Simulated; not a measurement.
# Os4Lu2Si4, r2SCAN: a self-consistent calculation at fixed positions

Program: an electronic-structure code (development build), plane waves with its own PAW datasets. The cell is strained, with displaced atoms. It was generated, and needn't be a real material.

## Input

Lengths are in Å, energies in eV and positions fractional. Keys for the starting density, mixing and convergence are left out.

```yaml
crystal:
  lattice:
    - [-2.094757, 2.081775, 4.77993]
    - [4.117017, -0.053317, -0.008254]
    - [1.988123, 6.26691, -4.835106]
  atoms:
    - { symbol: Os, position: [0.12874, 0.26593, 0.633096] }
    - { symbol: Os, position: [0.64143, 0.215865, 0.118567] }
    - { symbol: Os, position: [0.386934, 0.770637, 0.87081] }
    - { symbol: Os, position: [0.880321, 0.738547, 0.381943] }
    - { symbol: Lu, position: [0.997755, 0.047665, 0.004301] }
    - { symbol: Lu, position: [0.502571, 0.997263, 0.506919] }
    - { symbol: Si, position: [0.079786, 0.394369, 0.306095] }
    - { symbol: Si, position: [0.541634, 0.345888, 0.815882] }
    - { symbol: Si, position: [0.417368, 0.660589, 0.177023] }
    - { symbol: Si, position: [0.959047, 0.649204, 0.696094] }
kpoints:
  mp_grid: { grid: [4, 5, 3], shift: [0.0, 0.5, 0.0] }
magnetization:
  spin_polarized: false
scf:
  occupations: { method: fermi_dirac }
  lower_state_search: "off"
hamiltonian:
  pseudopotentials: { kind: paw }
  xc: r2scan
basis:
  ecutwfc: 500
```

## Result

- Free energy: -77639.7749 eV per cell, -7763.9775 eV per atom (its zero depends on the PAW datasets)
- Energy extrapolated to zero smearing: -77639.6830 eV per cell
- Valence electrons: 130
- k-points at the start of the run: 31
- Spin: not polarised

Electrons near each atom are the smooth valence density's integral over a sphere (radii in Å: Os 1.40, Lu 1.40, Si 1.40). The spheres may overlap, only waves up to 11 Å⁻¹ are summed, and the values aren't ionic charges.

| Atom | Electrons |
|---|---|
| Os 1 | 15.27 |
| Os 2 | 15.29 |
| Os 3 | 15.41 |
| Os 4 | 15.05 |
| Lu 5 | 22.88 |
| Lu 6 | 22.80 |
| Si 7 | 4.08 |
| Si 8 | 4.53 |
| Si 9 | 4.24 |
| Si 10 | 4.23 |

Long-wave Fourier components of the smooth valence density, as its integral over the cell times exp(-iG·r), in electrons:

| h k l | d, Å | Re | Im |
|---|---|---|---|
| 0 0 1 | 7.689 | 0.81 | 2.13 |
| 1 0 0 | 5.039 | 0.45 | 0.55 |
| 1 0 -1 | 4.789 | -8.80 | 4.06 |
| 0 0 2 | 3.845 | 33.6 | -2.78 |
| 1 0 1 | 3.807 | 33.7 | -1.50 |
| 1 -1 -1 | 3.788 | 29.7 | 7.04 |
| 0 1 0 | 3.776 | 35.2 | -4.83 |
| 1 -1 0 | 3.660 | -5.55 | 8.80 |
| 0 1 1 | 3.583 | 3.62 | -7.32 |
| 1 0 -2 | 3.500 | -0.64 | 3.93 |
| 0 1 -1 | 3.224 | 2.50 | -6.41 |
| 1 -1 -2 | 3.185 | -5.66 | 1.95 |
| 1 -1 1 | 2.969 | 1.79 | 6.86 |
| 0 1 2 | 2.893 | 1.76 | -7.27 |

This state isn't known to be the ground state.
